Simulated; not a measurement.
# Sr8Se8S, PBE: a self-consistent calculation at fixed positions

Program: an electronic-structure code (development build), plane waves with its own PAW datasets. The cell is a crystal's, with a point defect. It was generated, and needn't be a real material.

## Input

Lengths are in Å, energies in eV and positions fractional. Keys for the starting density, mixing and convergence are left out.

```yaml
crystal:
  lattice:
    - [0.016037, 6.20486, 6.327399]
    - [6.342164, -0.047584, 6.39102]
    - [6.346212, 0.083705, -6.395068]
  atoms:
    - { symbol: Sr, position: [0.994913, 0.0032, 0.002046] }
    - { symbol: Sr, position: [0.037401, 0.472874, 0.001844] }
    - { symbol: Sr, position: [0.498649, 0.006498, 0.980268] }
    - { symbol: Sr, position: [0.007169, 0.98537, 0.517712] }
    - { symbol: Sr, position: [0.549782, 0.495068, 0.012561] }
    - { symbol: Sr, position: [0.035344, 0.484782, 0.5321] }
    - { symbol: Sr, position: [0.500152, 0.007518, 0.509867] }
    - { symbol: Sr, position: [0.482143, 0.515888, 0.489691] }
    - { symbol: Se, position: [0.507536, 0.280293, 0.218682] }
    - { symbol: Se, position: [0.499069, 0.732542, 0.240775] }
    - { symbol: Se, position: [0.987893, 0.269282, 0.22105] }
    - { symbol: Se, position: [0.494269, 0.269435, 0.788877] }
    - { symbol: Se, position: [0.046564, 0.739309, 0.249959] }
    - { symbol: Se, position: [0.470768, 0.725589, 0.744908] }
    - { symbol: Se, position: [0.002157, 0.245924, 0.724379] }
    - { symbol: Se, position: [0.014624, 0.700417, 0.763879] }
    - { symbol: S, position: [0.773222, 0.88139, 0.318453] }
kpoints:
  mp_grid: { grid: [3, 3, 3], shift: [0.5, 0.5, 0.5] }
magnetization:
  spin_polarized: false
scf:
  occupations: { method: fermi_dirac }
  lower_state_search: "off"
hamiltonian:
  pseudopotentials: { kind: paw }
  xc: pbe
basis:
  ecutwfc: 420
```

## Result

- Free energy: -73036.4976 eV per cell, -4296.2646 eV per atom (its zero depends on the PAW datasets)
- Energy extrapolated to zero smearing: -73036.4713 eV per cell
- Valence electrons: 214
- k-points at the start of the run: 14
- Spin: not polarised

Electrons near each atom are the smooth valence density's integral over a sphere (radii in Å: Sr 1.40, Se 1.40, S 1.32). The spheres may overlap, only waves up to 11 Å⁻¹ are summed, and the values aren't ionic charges.

| Atom | Electrons |
|---|---|
| Sr 1 | 8.01 |
| Sr 2 | 8.06 |
| Sr 3 | 8.14 |
| Sr 4 | 8.13 |
| Sr 5 | 8.17 |
| Sr 6 | 8.06 |
| Sr 7 | 7.93 |
| Sr 8 | 8.07 |
| Se 9 | 15.04 |
| Se 10 | 15.02 |
| Se 11 | 15.12 |
| Se 12 | 15.13 |
| Se 13 | 15.08 |
| Se 14 | 15.14 |
| Se 15 | 15.09 |
| Se 16 | 15.10 |
| S 17 | 5.42 |

Long-wave Fourier components of the smooth valence density, as its integral over the cell times exp(-iG·r), in electrons:

| h k l | d, Å | Re | Im |
|---|---|---|---|
| 0 0 1 | 7.381 | 6.63 | -2.11 |
| 0 1 0 | 7.350 | -11.8 | 1.26 |
| 1 1 0 | 7.277 | 7.96 | 4.50 |
| 1 0 -1 | 7.252 | -12.8 | -0.51 |
| 1 1 -1 | 6.392 | -1.25 | 7.36 |
| 0 1 1 | 6.344 | 0.72 | -11.5 |
| 1 0 0 | 6.269 | 0.26 | -4.49 |
| 0 1 -1 | 4.523 | -6.47 | -5.74 |
| 1 0 -2 | 4.504 | 1.54 | 12.3 |
| 1 2 0 | 4.502 | -5.10 | 3.70 |
| 1 1 1 | 4.472 | 2.94 | -2.67 |
| 1 -1 -1 | 4.447 | -3.10 | -4.46 |
| 2 1 -1 | 4.430 | 3.11 | 6.75 |
| 1 1 -2 | 3.870 | 9.03 | 2.50 |

This state isn't known to be the ground state.
